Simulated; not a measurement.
# I4O4Cl4, a composed functional: a self-consistent calculation at fixed positions

Program: an electronic-structure code (development build), plane waves with its own PAW datasets. The cell is disordered. It was generated, and needn't be a real material.

## Input

Lengths are in Å, energies in eV and positions fractional. Keys for the starting density, mixing and convergence are left out.

```yaml
crystal:
  lattice:
    - [6.425245, -0.276777, 0.737979]
    - [0.765228, 6.507126, 0.067496]
    - [0.550962, 0.427558, 5.66696]
  atoms:
    - { symbol: I, position: [0.95273, 0.014699, 0.478454] }
    - { symbol: I, position: [0.379901, 0.96301, 0.689752] }
    - { symbol: I, position: [0.604677, 0.669998, 0.301013] }
    - { symbol: I, position: [0.381812, 0.202498, 0.185818] }
    - { symbol: O, position: [0.934681, 0.829092, 0.924463] }
    - { symbol: O, position: [0.839546, 0.326924, 0.186443] }
    - { symbol: O, position: [0.768268, 0.147791, 0.918519] }
    - { symbol: O, position: [0.499765, 0.641669, 0.909792] }
    - { symbol: Cl, position: [0.843434, 0.598993, 0.669941] }
    - { symbol: Cl, position: [0.098406, 0.308857, 0.794683] }
    - { symbol: Cl, position: [0.118577, 0.582731, 0.254567] }
    - { symbol: Cl, position: [0.516114, 0.363337, 0.693659] }
kpoints:
  mp_grid: { grid: [3, 3, 3], shift: [0.5, 0.0, 0.5] }
magnetization:
  spin_polarized: false
scf:
  occupations: { method: fermi_dirac }
  lower_state_search: "off"
hamiltonian:
  pseudopotentials: { kind: paw }
  xc: { exchange: r2scan, correlation: pbe }
basis:
  ecutwfc: 500
```

## Result

- Free energy: -36693.1850 eV per cell, -3057.7654 eV per atom (its zero depends on the PAW datasets)
- Energy extrapolated to zero smearing: -36692.9882 eV per cell
- Valence electrons: 120
- k-points at the start of the run: 14
- Spin: not polarised

Electrons near each atom are the smooth valence density's integral over a sphere (radii in Å: I 1.40, O 0.95, Cl 1.28). The spheres may overlap, only waves up to 11 Å⁻¹ are summed, and the values aren't ionic charges.

| Atom | Electrons |
|---|---|
| I 1 | 14.78 |
| I 2 | 14.83 |
| I 3 | 14.76 |
| I 4 | 14.86 |
| O 5 | 5.24 |
| O 6 | 5.25 |
| O 7 | 5.22 |
| O 8 | 5.34 |
| Cl 9 | 6.04 |
| Cl 10 | 6.08 |
| Cl 11 | 6.06 |
| Cl 12 | 6.12 |

Long-wave Fourier components of the smooth valence density, as its integral over the cell times exp(-iG·r), in electrons:

| h k l | d, Å | Re | Im |
|---|---|---|---|
| 0 1 0 | 6.512 | 10.1 | -2.97 |
| 1 0 0 | 6.325 | -9.24 | 3.82 |
| 0 0 1 | 5.569 | -4.90 | -2.18 |
| 1 1 0 | 4.670 | -3.76 | -11.4 |
| 1 0 1 | 4.668 | -2.45 | 1.84 |
| 0 1 1 | 4.416 | -11.9 | 3.81 |
| 1 -1 0 | 4.414 | 15.8 | -6.26 |
| 0 1 -1 | 4.069 | -7.45 | -18.3 |
| 1 1 1 | 4.010 | -1.22 | 10.4 |
| 1 0 -1 | 3.818 | -9.63 | -3.71 |
| 1 -1 1 | 3.609 | -4.95 | -11.2 |
| 1 -1 -1 | 3.326 | -9.58 | 11.0 |
| 1 1 -1 | 3.262 | -7.36 | 4.84 |
| 0 2 0 | 3.256 | -2.02 | -13.9 |

This state isn't known to be the ground state.
